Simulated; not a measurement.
# Ir4Lu4Ge4, PBE: a self-consistent calculation at fixed positions

Program: an electronic-structure code (development build), plane waves with its own PAW datasets. The cell is strained, with displaced atoms. It was generated, and needn't be a real material.

## Input

Lengths are in Å, energies in eV and positions fractional. Keys for the starting density, mixing and convergence are left out.

```yaml
crystal:
  lattice:
    - [6.606941, -0.041952, 0.016749]
    - [-0.026382, 4.247272, 0.081818]
    - [0.018912, 0.146909, 7.675496]
  atoms:
    - { symbol: Ir, position: [0.332917, 0.26609, 0.434435] }
    - { symbol: Ir, position: [0.168384, 0.772283, 0.94168] }
    - { symbol: Ir, position: [0.827219, 0.221366, 0.055084] }
    - { symbol: Ir, position: [0.650451, 0.741332, 0.547734] }
    - { symbol: Lu, position: [0.982864, 0.273697, 0.673018] }
    - { symbol: Lu, position: [0.512908, 0.79619, 0.182468] }
    - { symbol: Lu, position: [0.478371, 0.253646, 0.790645] }
    - { symbol: Lu, position: [0.005454, 0.745443, 0.327253] }
    - { symbol: Ge, position: [0.183629, 0.240006, 0.115981] }
    - { symbol: Ge, position: [0.272889, 0.730019, 0.62428] }
    - { symbol: Ge, position: [0.705518, 0.244182, 0.387312] }
    - { symbol: Ge, position: [0.79589, 0.742288, 0.888984] }
kpoints:
  mp_grid: { grid: [3, 4, 3], shift: [0.5, 0.5, 0.0] }
magnetization:
  spin_polarized: false
scf:
  occupations: { method: fermi_dirac }
  lower_state_search: "off"
hamiltonian:
  pseudopotentials: { kind: paw }
  xc: pbe
basis:
  ecutwfc: 420
```

## Result

- Free energy: -123860.8607 eV per cell, -10321.7384 eV per atom (its zero depends on the PAW datasets)
- Energy extrapolated to zero smearing: -123860.7842 eV per cell
- Valence electrons: 224
- k-points at the start of the run: 18
- Spin: not polarised

Electrons near each atom are the smooth valence density's integral over a sphere (radii in Å: Ir 1.40, Lu 1.40, Ge 1.40). The spheres may overlap, only waves up to 11 Å⁻¹ are summed, and the values aren't ionic charges.

| Atom | Electrons |
|---|---|
| Ir 1 | 16.11 |
| Ir 2 | 16.14 |
| Ir 3 | 16.17 |
| Ir 4 | 16.12 |
| Lu 5 | 23.00 |
| Lu 6 | 22.99 |
| Lu 7 | 22.98 |
| Lu 8 | 22.97 |
| Ge 9 | 13.43 |
| Ge 10 | 13.41 |
| Ge 11 | 13.45 |
| Ge 12 | 13.36 |

Long-wave Fourier components of the smooth valence density, as its integral over the cell times exp(-iG·r), in electrons:

| h k l | d, Å | Re | Im |
|---|---|---|---|
| 0 0 1 | 7.671 | -5.64 | 0.37 |
| 1 0 0 | 6.606 | 1.67 | -0.04 |
| 1 0 1 | 5.019 | 5.83 | -0.54 |
| 1 0 -1 | 4.993 | -0.64 | 0.75 |
| 0 1 0 | 4.245 | 3.03 | -0.54 |
| 0 0 2 | 3.836 | -10.2 | -2.84 |
| 0 1 1 | 3.776 | 33.9 | -6.49 |
| 0 1 -1 | 3.655 | -14.1 | 12.1 |
| 1 -1 0 | 3.592 | -5.49 | 1.38 |
| 1 1 0 | 3.551 | -5.25 | 2.11 |
| 1 0 2 | 3.325 | -3.09 | 6.04 |
| 1 0 -2 | 3.309 | 16.4 | 1.46 |
| 2 0 0 | 3.303 | 16.4 | -1.19 |
| 1 -1 -1 | 3.291 | -7.35 | 0.65 |

This state isn't known to be the ground state.
